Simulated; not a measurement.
# Sb6Zr4Cu2, r2SCAN: a self-consistent calculation at fixed positions

Program: an electronic-structure code (development build), plane waves with its own PAW datasets. The cell is a slab in vacuum. It was generated, and needn't be a real material.

## Input

Lengths are in Å, energies in eV and positions fractional. Keys for the starting density, mixing and convergence are left out.

```yaml
crystal:
  lattice:
    - [3.969032, 0.0, 0.0]
    - [-0.592666, -8.965277, 0.0]
    - [0.0, 0.0, 23.21639254]
  atoms:
    - { symbol: Sb, position: [0.487902, 0.249433, 0.46025822] }
    - { symbol: Sb, position: [0.602347, 0.090628, 0.63233346] }
    - { symbol: Sb, position: [0.997642, 0.547254, 0.43102481] }
    - { symbol: Sb, position: [0.043806, 0.376297, 0.57833771] }
    - { symbol: Zr, position: [0.502288, 0.713324, 0.36612062] }
    - { symbol: Zr, position: [0.562439, 0.522989, 0.52194445] }
    - { symbol: Zr, position: [0.943548, 0.239588, 0.36826592] }
    - { symbol: Zr, position: [0.18425, 0.071273, 0.54547323] }
    - { symbol: Sb, position: [0.543287, 0.859225, 0.48690132] }
    - { symbol: Sb, position: [0.49456, 0.656095, 0.63387938] }
    - { symbol: Cu, position: [0.070462, 0.947546, 0.40782434] }
    - { symbol: Cu, position: [0.083663, 0.785514, 0.56071939] }
kpoints:
  mp_grid: { grid: [5, 2, 1], shift: [0.0, 0.5, 0.0] }
magnetization:
  spin_polarized: false
scf:
  occupations: { method: cold, width: 0.2095 }
  lower_state_search: "off"
hamiltonian:
  pseudopotentials: { kind: paw }
  xc: r2scan
efield:
  axis: 3
  dipole_correction: true
basis:
  ecutwfc: 500
```

## Result

- Free energy: -69032.4852 eV per cell, -5752.7071 eV per atom (its zero depends on the PAW datasets)
- Energy extrapolated to zero smearing: -69032.4794 eV per cell
- Valence electrons: 176
- k-points at the start of the run: 5
- Spin: not polarised

Electrons near each atom are the smooth valence density's integral over a sphere (radii in Å: Sb 1.40, Zr 1.40, Cu 1.40). The spheres may overlap, only waves up to 11 Å⁻¹ are summed, and the values aren't ionic charges.

| Atom | Electrons |
|---|---|
| Sb 1 | 13.30 |
| Sb 2 | 13.11 |
| Sb 3 | 13.31 |
| Sb 4 | 13.27 |
| Zr 5 | 9.80 |
| Zr 6 | 10.22 |
| Zr 7 | 9.81 |
| Zr 8 | 10.17 |
| Sb 9 | 13.22 |
| Sb 10 | 12.98 |
| Cu 11 | 18.31 |
| Cu 12 | 18.52 |

Long-wave Fourier components of the smooth valence density, as its integral over the cell times exp(-iG·r), in electrons:

| h k l | d, Å | Re | Im |
|---|---|---|---|
| 0 0 1 | 23.216 | -148 | 2.12 |
| 0 0 2 | 11.608 | 80.3 | -2.81 |
| 0 1 0 | 8.965 | 8.35 | 15.6 |
| 0 1 1 | 8.363 | -8.34 | -15.6 |
| 0 1 -1 | 8.363 | -4.97 | -10.9 |
| 0 0 3 | 7.739 | -10.4 | 1.94 |
| 0 1 2 | 7.096 | 5.24 | 12.4 |
| 0 1 -2 | 7.096 | -0.31 | 2.99 |
| 0 1 3 | 5.858 | -1.50 | -8.02 |
| 0 1 -3 | 5.858 | 5.61 | 4.25 |
| 0 0 4 | 5.804 | -30.8 | -1.09 |
| 0 1 4 | 4.872 | 0.38 | 3.54 |
| 0 1 -4 | 4.872 | -9.65 | -6.74 |
| 0 0 5 | 4.643 | 36.3 | 2.26 |

This state isn't known to be the ground state.
